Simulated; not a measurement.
# Pr2Os2S2O5, PBE: a self-consistent calculation at fixed positions

Program: an electronic-structure code (development build), plane waves with its own PAW datasets. The cell is a known structure type with other elements put in, then strained and with its atoms displaced. It was generated, and needn't be a real material.

## Input

Lengths are in Å, energies in eV and positions fractional. Keys for the starting density, mixing and convergence are left out.

```yaml
crystal:
  lattice:
    - [0.034291, 3.882487, -0.057563]
    - [3.924624, 0.034291, 0.007883]
    - [1.956003, 2.129666, -11.600267]
  atoms:
    - { symbol: Pr, position: [0.311056, 0.344209, 0.332567] }
    - { symbol: Pr, position: [0.64975, 0.655442, 0.673052] }
    - { symbol: Os, position: [0.075971, 0.061897, 0.844587] }
    - { symbol: Os, position: [0.93636, 0.936147, 0.157071] }
    - { symbol: S, position: [0.196008, 0.210687, 0.598309] }
    - { symbol: S, position: [0.786623, 0.798065, 0.398969] }
    - { symbol: O, position: [0.61389, 0.079433, 0.812058] }
    - { symbol: O, position: [0.1029, 0.584545, 0.805294] }
    - { symbol: O, position: [0.40122, 0.886278, 0.19694] }
    - { symbol: O, position: [0.890142, 0.409163, 0.19727] }
    - { symbol: O, position: [0.00364, 0.988101, 0.005239] }
kpoints:
  mp_grid: { grid: [5, 5, 2], shift: [0.5, 0.0, 0.0] }
magnetization:
  spin_polarized: false
scf:
  occupations: { method: fermi_dirac }
  lower_state_search: "off"
hamiltonian:
  pseudopotentials: { kind: paw }
  xc: pbe
basis:
  ecutwfc: 420
```

## Result

- Free energy: -41282.9230 eV per cell, -3752.9930 eV per atom (its zero depends on the PAW datasets)
- Energy extrapolated to zero smearing: -41282.4613 eV per cell
- Valence electrons: 100
- k-points at the start of the run: 26
- Spin: not polarised

Electrons near each atom are the smooth valence density's integral over a sphere (radii in Å: Pr 1.40, Os 1.40, S 1.32, O 0.95). The spheres may overlap, only waves up to 11 Å⁻¹ are summed, and the values aren't ionic charges.

| Atom | Electrons |
|---|---|
| Pr 1 | 10.44 |
| Pr 2 | 10.43 |
| Os 3 | 15.40 |
| Os 4 | 15.55 |
| S 5 | 5.40 |
| S 6 | 5.43 |
| O 7 | 5.77 |
| O 8 | 5.74 |
| O 9 | 5.75 |
| O 10 | 5.73 |
| O 11 | 5.84 |

Long-wave Fourier components of the smooth valence density, as its integral over the cell times exp(-iG·r), in electrons:

| h k l | d, Å | Re | Im |
|---|---|---|---|
| 0 0 1 | 11.572 | 10.1 | -0.30 |
| 0 0 2 | 5.786 | -29.4 | 0.80 |
| 0 1 0 | 3.872 | 18.5 | 1.15 |
| 0 1 1 | 3.866 | 19.4 | 0.88 |
| 0 0 3 | 3.857 | -16.7 | 0.07 |
| 1 0 1 | 3.846 | 18.2 | -1.01 |
| 1 0 0 | 3.809 | 19.6 | -1.13 |
| 1 0 2 | 3.509 | 13.3 | 0.17 |
| 0 1 -1 | 3.504 | 16.7 | 0.71 |
| 0 1 2 | 3.491 | 13.7 | -0.46 |
| 1 0 -1 | 3.426 | 15.5 | 1.43 |
| 1 0 3 | 3.018 | -9.66 | -0.78 |
| 0 1 -2 | 3.000 | -7.27 | -1.15 |
| 0 1 3 | 2.987 | -10.6 | 0.07 |

This state isn't known to be the ground state.
